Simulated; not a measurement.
# Si4Mo4Pr2C2, PBE: a self-consistent calculation at fixed positions

Program: an electronic-structure code (development build), plane waves with its own PAW datasets. The cell is a slab in vacuum. It was generated, and needn't be a real material.

## Input

Lengths are in Å, energies in eV and positions fractional. Keys for the starting density, mixing and convergence are left out.

```yaml
crystal:
  lattice:
    - [4.282081, 0.0, 0.0]
    - [-0.149228, -4.331122, 0.0]
    - [0.0, 0.0, 22.044689]
  atoms:
    - { symbol: Si, position: [0.559029, 0.494886, 0.227071] }
    - { symbol: Si, position: [0.636409, 0.475524, 0.482108] }
    - { symbol: Si, position: [0.523593, 0.492641, 0.085387] }
    - { symbol: Si, position: [0.595606, 0.487069, 0.341579] }
    - { symbol: Mo, position: [0.542187, 0.987466, 0.156323] }
    - { symbol: Mo, position: [0.621603, 0.980559, 0.410273] }
    - { symbol: Mo, position: [0.045302, 0.495943, 0.157786] }
    - { symbol: Mo, position: [0.12041, 0.481354, 0.41] }
    - { symbol: Pr, position: [0.014947, 0.000655, 0.026729] }
    - { symbol: Pr, position: [0.076145, 0.982288, 0.284966] }
    - { symbol: C, position: [0.036581, 0.987647, 0.155094] }
    - { symbol: C, position: [0.108031, 0.979545, 0.410687] }
kpoints:
  mp_grid: { grid: [4, 4, 1], shift: [0.0, 0.5, 0.0] }
magnetization:
  spin_polarized: false
scf:
  occupations: { method: fermi_dirac }
  lower_state_search: "off"
hamiltonian:
  pseudopotentials: { kind: paw }
  xc: pbe
basis:
  ecutwfc: 420
```

## Result

- Free energy: -36738.2615 eV per cell, -3061.5218 eV per atom (its zero depends on the PAW datasets)
- Energy extrapolated to zero smearing: -36737.7148 eV per cell
- Valence electrons: 106
- k-points at the start of the run: 8
- Spin: not polarised

Electrons near each atom are the smooth valence density's integral over a sphere (radii in Å: Si 1.40, Mo 1.40, Pr 1.40, C 1.06). The spheres may overlap, only waves up to 11 Å⁻¹ are summed, and the values aren't ionic charges.

| Atom | Electrons |
|---|---|
| Si 1 | 3.45 |
| Si 2 | 3.11 |
| Si 3 | 3.32 |
| Si 4 | 3.48 |
| Mo 5 | 12.78 |
| Mo 6 | 12.77 |
| Mo 7 | 12.78 |
| Mo 8 | 12.76 |
| Pr 9 | 10.35 |
| Pr 10 | 10.37 |
| C 11 | 3.83 |
| C 12 | 3.80 |

Long-wave Fourier components of the smooth valence density, as its integral over the cell times exp(-iG·r), in electrons:

| h k l | d, Å | Re | Im |
|---|---|---|---|
| 0 0 1 | 22.045 | -1.59 | -67.5 |
| 0 0 2 | 11.022 | 1.94 | 0.38 |
| 0 0 3 | 7.348 | -9.73 | -32.4 |
| 0 0 4 | 5.511 | -20.0 | 23.9 |
| 0 0 5 | 4.409 | 22.9 | 3.86 |
| 0 1 0 | 4.331 | 13.8 | 1.46 |
| 1 0 0 | 4.279 | 13.4 | -3.43 |
| 0 1 1 | 4.250 | 7.81 | -8.03 |
| 0 1 -1 | 4.250 | 4.86 | 8.30 |
| 1 0 1 | 4.201 | 2.46 | -8.16 |
| 1 0 -1 | 4.201 | 9.29 | 6.98 |
| 0 1 2 | 4.031 | 0.55 | -0.61 |
| 0 1 -2 | 4.031 | 0.44 | -1.65 |
| 1 0 2 | 3.989 | 2.19 | 2.87 |

This state isn't known to be the ground state.
